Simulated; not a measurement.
# C2F2H2, r2SCAN: a self-consistent calculation at fixed positions

Program: an electronic-structure code (development build), plane waves with its own PAW datasets. The system is an isolated atom, molecule or cluster in a periodic box.

## Input

Lengths are in Å, energies in eV and positions fractional. Keys for the starting density, mixing and convergence are left out.

```yaml
crystal:
  lattice:
    - [11.756944, 0.0, 0.0]
    - [0.0, 12.84697, 0.0]
    - [0.0, 0.0, 12.120653]
  atoms:
    - { symbol: C, position: [0.478303021, 0.467306726, 0.485370242] }
    - { symbol: C, position: [0.53159848, 0.544864985, 0.537214072] }
    - { symbol: F, position: [0.493117532, 0.376009913, 0.522266261] }
    - { symbol: F, position: [0.410871059, 0.489464057, 0.398541906] }
    - { symbol: H, position: [0.589128941, 0.535148736, 0.601458094] }
    - { symbol: H, position: [0.522394942, 0.623990087, 0.506356308] }
kpoints:
  mp_grid: { grid: [1, 1, 1], shift: [0.0, 0.0, 0.0] }
magnetization:
  spin_polarized: false
scf:
  occupations: { method: fixed }
  lower_state_search: "off"
hamiltonian:
  pseudopotentials: { kind: paw }
  xc: r2scan
basis:
  ecutwfc: 500
```

## Result

- Free energy: -2152.5170 eV per cell, -358.7528 eV per atom (its zero depends on the PAW datasets)
- Valence electrons: 24
- k-points at the start of the run: 1
- Spin: not polarised

Electrons near each atom are the smooth valence density's integral over a sphere (radii in Å: C 1.06, F 0.96, H 0.66). The spheres may overlap, only waves up to 11 Å⁻¹ are summed, and the values aren't ionic charges.

| Atom | Electrons |
|---|---|
| C 1 | 5.60 |
| C 2 | 4.69 |
| F 3 | 6.94 |
| F 4 | 6.85 |
| H 5 | 0.93 |
| H 6 | 0.87 |

Long-wave Fourier components of the smooth valence density, as its integral over the cell times exp(-iG·r), in electrons:

| h k l | d, Å | Re | Im |
|---|---|---|---|
| 0 1 0 | 12.847 | -20.9 | -4.11 |
| 0 0 1 | 12.121 | -21.7 | -2.01 |
| 1 0 0 | 11.757 | -22.0 | -3.10 |
| 0 1 1 | 8.816 | 18.7 | 6.29 |
| 0 1 -1 | 8.816 | 18.8 | 1.67 |
| 1 1 0 | 8.673 | 18.2 | 7.05 |
| 1 -1 0 | 8.673 | 20.0 | -1.00 |
| 1 0 1 | 8.439 | 17.4 | 3.87 |
| 1 0 -1 | 8.439 | 22.6 | 0.99 |
| 1 1 1 | 7.053 | -13.8 | -7.99 |
| 1 1 -1 | 7.053 | -18.9 | -4.55 |
| 1 -1 1 | 7.053 | -15.5 | -0.23 |
| 1 -1 -1 | 7.053 | -20.6 | 3.30 |
| 0 2 0 | 6.423 | 13.6 | 5.57 |

This state isn't known to be the ground state.
